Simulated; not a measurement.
# N2F6, r2SCAN: a self-consistent calculation at fixed positions

Program: an electronic-structure code (development build), plane waves with its own PAW datasets. The cell is a known structure type with other elements put in, at an estimated volume. It was generated, and needn't be a real material.

## Input

Lengths are in Å, energies in eV and positions fractional. Keys for the starting density, mixing and convergence are left out.

```yaml
crystal:
  lattice:
    - [0.0, -2.694378, 3.956753]
    - [2.198165, -1.55811, -3.956753]
    - [3.014265, 1.55811, 3.956753]
  atoms:
    - { symbol: "N", position: [0.0, 0.0, 0.0] }
    - { symbol: "N", position: [0.5, 0.5, 0.5] }
    - { symbol: F, position: [0.4, 0.9, 0.75] }
    - { symbol: F, position: [0.1, 0.25, 0.75] }
    - { symbol: F, position: [0.75, 0.6, 0.75] }
    - { symbol: F, position: [0.6, 0.1, 0.25] }
    - { symbol: F, position: [0.9, 0.75, 0.25] }
    - { symbol: F, position: [0.25, 0.4, 0.25] }
kpoints:
  mp_grid: { grid: [5, 5, 4], shift: [0.5, 0.5, 0.0] }
magnetization:
  spin_polarized: false
scf:
  occupations: { method: fermi_dirac }
  lower_state_search: "off"
hamiltonian:
  pseudopotentials: { kind: paw }
  xc: r2scan
basis:
  ecutwfc: 500
```

## Result

- Free energy: -5605.0816 eV per cell, -700.6352 eV per atom (its zero depends on the PAW datasets)
- Energy extrapolated to zero smearing: -5605.0812 eV per cell
- Valence electrons: 52
- k-points at the start of the run: 33
- Spin: not polarised

Electrons near each atom are the smooth valence density's integral over a sphere (radii in Å: N 1.02, F 0.96). The spheres may overlap, only waves up to 11 Å⁻¹ are summed, and the values aren't ionic charges.

| Atom | Electrons |
|---|---|
| N 1 | 3.92 |
| N 2 | 3.92 |
| F 3 | 6.48 |
| F 4 | 6.48 |
| F 5 | 6.48 |
| F 6 | 6.48 |
| F 7 | 6.48 |
| F 8 | 6.48 |

Long-wave Fourier components of the smooth valence density, as its integral over the cell times exp(-iG·r), in electrons:

| h k l | d, Å | Re | Im |
|---|---|---|---|
| 1 0 1 | 3.515 | 8.39 | 0.00 |
| 1 -1 0 | 3.515 | 8.39 | 0.00 |
| 0 1 -1 | 3.515 | 8.39 | 0.00 |
| 0 1 1 | 2.589 | 3.12 | 0.00 |
| 1 0 -1 | 2.589 | 3.12 | 0.00 |
| 1 -1 2 | 2.589 | 3.12 | 0.00 |
| 1 1 0 | 2.393 | -9.13 | 0.00 |
| 2 -1 1 | 2.393 | -9.13 | 0.00 |
| 1 -2 1 | 2.393 | -9.13 | 0.00 |
| 0 0 2 | 2.210 | -21.7 | 0.00 |
| 1 1 1 | 2.105 | 21.1 | 0.00 |
| 2 -1 0 | 2.105 | 21.1 | 0.00 |
| 2 -1 2 | 2.105 | -21.1 | 0.00 |
| 1 1 -1 | 2.105 | -21.1 | 0.00 |

This state isn't known to be the ground state.
